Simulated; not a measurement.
# C4Cl4O7Pb4, r2SCAN: a self-consistent calculation at fixed positions

Program: an electronic-structure code (development build), plane waves with its own PAW datasets. The cell is a crystal's, with a point defect. It was generated, and needn't be a real material.

## Input

Lengths are in Å, energies in eV and positions fractional. Keys for the starting density, mixing and convergence are left out.

```yaml
crystal:
  lattice:
    - [6.115382, 6.030126, 0.009851]
    - [3.052797, -3.010111, 0.00429]
    - [-2.18864, -3.015363, -9.650673]
  atoms:
    - { symbol: C, position: [0.561106, 0.338237, 0.499821] }
    - { symbol: C, position: [0.060212, 0.372515, 0.4926] }
    - { symbol: C, position: [0.944093, 0.641264, 0.515724] }
    - { symbol: C, position: [0.435865, 0.605633, 0.482253] }
    - { symbol: Cl, position: [0.072299, 0.246837, 0.873143] }
    - { symbol: Cl, position: [0.569409, 0.237662, 0.882363] }
    - { symbol: Cl, position: [0.425039, 0.75303, 0.130413] }
    - { symbol: Cl, position: [0.911354, 0.710727, 0.118212] }
    - { symbol: O, position: [0.703483, 0.335686, 0.618309] }
    - { symbol: O, position: [0.21578, 0.320465, 0.610731] }
    - { symbol: O, position: [0.544005, 0.195054, 0.397435] }
    - { symbol: O, position: [0.030591, 0.195081, 0.384961] }
    - { symbol: O, position: [0.78634, 0.651429, 0.389171] }
    - { symbol: O, position: [0.29947, 0.650268, 0.376097] }
    - { symbol: O, position: [0.968948, 0.759392, 0.612039] }
    - { symbol: Pb, position: [0.274786, 0.764979, 0.779958] }
    - { symbol: Pb, position: [0.781272, 0.783202, 0.782175] }
    - { symbol: Pb, position: [0.215935, 0.242884, 0.214877] }
    - { symbol: Pb, position: [0.711279, 0.242222, 0.220364] }
kpoints:
  mp_grid: { grid: [3, 4, 2], shift: [0.0, 0.0, 0.5] }
magnetization:
  spin_polarized: false
scf:
  occupations: { method: fermi_dirac, width: 0.1189 }
  lower_state_search: "off"
hamiltonian:
  pseudopotentials: { kind: paw }
  xc: r2scan
basis:
  ecutwfc: 500
```

## Result

- Free energy: -57003.3744 eV per cell, -3000.1776 eV per atom (its zero depends on the PAW datasets)
- Energy extrapolated to zero smearing: -57003.3333 eV per cell
- Valence electrons: 142
- k-points at the start of the run: 12
- Spin: not polarised

Electrons near each atom are the smooth valence density's integral over a sphere (radii in Å: C 1.06, Cl 1.28, O 0.95, Pb 1.40). The spheres may overlap, only waves up to 11 Å⁻¹ are summed, and the values aren't ionic charges.

| Atom | Electrons |
|---|---|
| C 1 | 5.32 |
| C 2 | 4.58 |
| C 3 | 5.58 |
| C 4 | 4.43 |
| Cl 5 | 6.19 |
| Cl 6 | 6.18 |
| Cl 7 | 6.19 |
| Cl 8 | 6.18 |
| O 9 | 5.77 |
| O 10 | 5.68 |
| O 11 | 6.00 |
| O 12 | 5.81 |
| O 13 | 5.66 |
| O 14 | 5.86 |
| O 15 | 6.23 |
| Pb 16 | 11.67 |
| Pb 17 | 11.66 |
| Pb 18 | 11.71 |
| Pb 19 | 11.69 |

Long-wave Fourier components of the smooth valence density, as its integral over the cell times exp(-iG·r), in electrons:

| h k l | d, Å | Re | Im |
|---|---|---|---|
| 0 0 1 | 9.647 | -16.9 | -4.10 |
| 1 0 0 | 8.020 | 4.63 | 1.74 |
| 1 0 -1 | 7.659 | -2.85 | -6.33 |
| 1 0 1 | 5.304 | -3.91 | 3.87 |
| 1 0 -2 | 4.998 | -0.28 | 6.73 |
| 0 0 2 | 4.824 | -20.4 | 5.17 |
| 2 0 -1 | 4.285 | -3.58 | 4.97 |
| 0 1 0 | 4.279 | -11.4 | -6.10 |
| 2 0 0 | 4.010 | -19.3 | -3.43 |
| 0 1 1 | 4.005 | -8.36 | 6.01 |
| 1 1 0 | 3.832 | -1.43 | 6.28 |
| 2 0 -2 | 3.829 | 33.0 | -4.89 |
| 0 1 -1 | 3.824 | 32.5 | 2.25 |
| 1 -1 -1 | 3.760 | -5.47 | 2.32 |

This state isn't known to be the ground state.
